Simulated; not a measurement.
# Se6Cl2Ag2Ge4, a composed functional: a self-consistent calculation at fixed positions

Program: an electronic-structure code (development build), plane waves with its own PAW datasets. The cell is a known structure type with other elements put in, then strained and with its atoms displaced. It was generated, and needn't be a real material.

## Input

Lengths are in Å, energies in eV and positions fractional. Keys for the starting density, mixing and convergence are left out.

```yaml
crystal:
  lattice:
    - [7.548454, -0.020207, 0.08304]
    - [-0.010407, 3.894296, -0.00483]
    - [-2.468012, -0.00579, 10.332765]
  atoms:
    - { symbol: Se, position: [0.065227, 0.273194, 0.136269] }
    - { symbol: Se, position: [0.015819, 0.791175, 0.862087] }
    - { symbol: Se, position: [0.18553, 0.230468, 0.670674] }
    - { symbol: Se, position: [0.764391, 0.761404, 0.329485] }
    - { symbol: Cl, position: [0.630135, 0.233648, 0.902261] }
    - { symbol: Cl, position: [0.432034, 0.679296, 0.105371] }
    - { symbol: Ag, position: [0.053748, 0.208849, 0.414297] }
    - { symbol: Ag, position: [0.956888, 0.775127, 0.583848] }
    - { symbol: Se, position: [0.686143, 0.216722, 0.597779] }
    - { symbol: Se, position: [0.314829, 0.801472, 0.413567] }
    - { symbol: Ge, position: [0.498695, 0.265308, 0.304685] }
    - { symbol: Ge, position: [0.463448, 0.756688, 0.650323] }
    - { symbol: Ge, position: [0.159407, 0.306552, 0.906705] }
    - { symbol: Ge, position: [0.817628, 0.689774, 0.090767] }
kpoints:
  mp_grid: { grid: [3, 5, 2], shift: [0.5, 0.0, 0.5] }
magnetization:
  spin_polarized: false
scf:
  occupations: { method: gaussian, width: 0.0353 }
  lower_state_search: "off"
hamiltonian:
  pseudopotentials: { kind: paw }
  xc:
    exchange: { pbe: { weight: 1.0, kappa: 0.638, mu: 0.1063 } }
    correlation: pbe
basis:
  ecutwfc: 420
```

## Result

- Free energy: -66498.4266 eV per cell, -4749.8876 eV per atom (its zero depends on the PAW datasets)
- Energy extrapolated to zero smearing: -66498.4211 eV per cell
- Valence electrons: 204
- k-points at the start of the run: 15
- Spin: not polarised

Electrons near each atom are the smooth valence density's integral over a sphere (radii in Å: Se 1.40, Cl 1.28, Ag 1.40, Ge 1.40). The spheres may overlap, only waves up to 11 Å⁻¹ are summed, and the values aren't ionic charges.

| Atom | Electrons |
|---|---|
| Se 1 | 14.90 |
| Se 2 | 15.23 |
| Se 3 | 15.02 |
| Se 4 | 14.90 |
| Cl 5 | 6.08 |
| Cl 6 | 6.13 |
| Ag 7 | 18.05 |
| Ag 8 | 18.10 |
| Se 9 | 14.90 |
| Se 10 | 14.97 |
| Ge 11 | 12.50 |
| Ge 12 | 12.58 |
| Ge 13 | 13.14 |
| Ge 14 | 12.55 |

Long-wave Fourier components of the smooth valence density, as its integral over the cell times exp(-iG·r), in electrons:

| h k l | d, Å | Re | Im |
|---|---|---|---|
| 0 0 1 | 10.359 | -31.1 | -0.97 |
| 1 0 0 | 7.361 | 34.1 | -7.45 |
| 1 0 -1 | 6.748 | -1.73 | -8.07 |
| 1 0 1 | 5.457 | 20.6 | 8.26 |
| 0 0 2 | 5.180 | 7.68 | -4.37 |
| 1 0 -2 | 4.762 | 1.85 | -2.95 |
| 0 1 0 | 3.894 | 6.57 | -0.77 |
| 1 0 2 | 3.853 | 31.0 | 3.99 |
| 2 0 -1 | 3.739 | -16.6 | -11.4 |
| 2 0 0 | 3.681 | 17.7 | -17.3 |
| 0 1 -1 | 3.648 | -17.2 | -9.61 |
| 0 1 1 | 3.642 | -18.8 | 1.83 |
| 0 0 3 | 3.453 | 20.6 | 7.76 |
| 1 -1 0 | 3.450 | 26.5 | 2.55 |

This state isn't known to be the ground state.
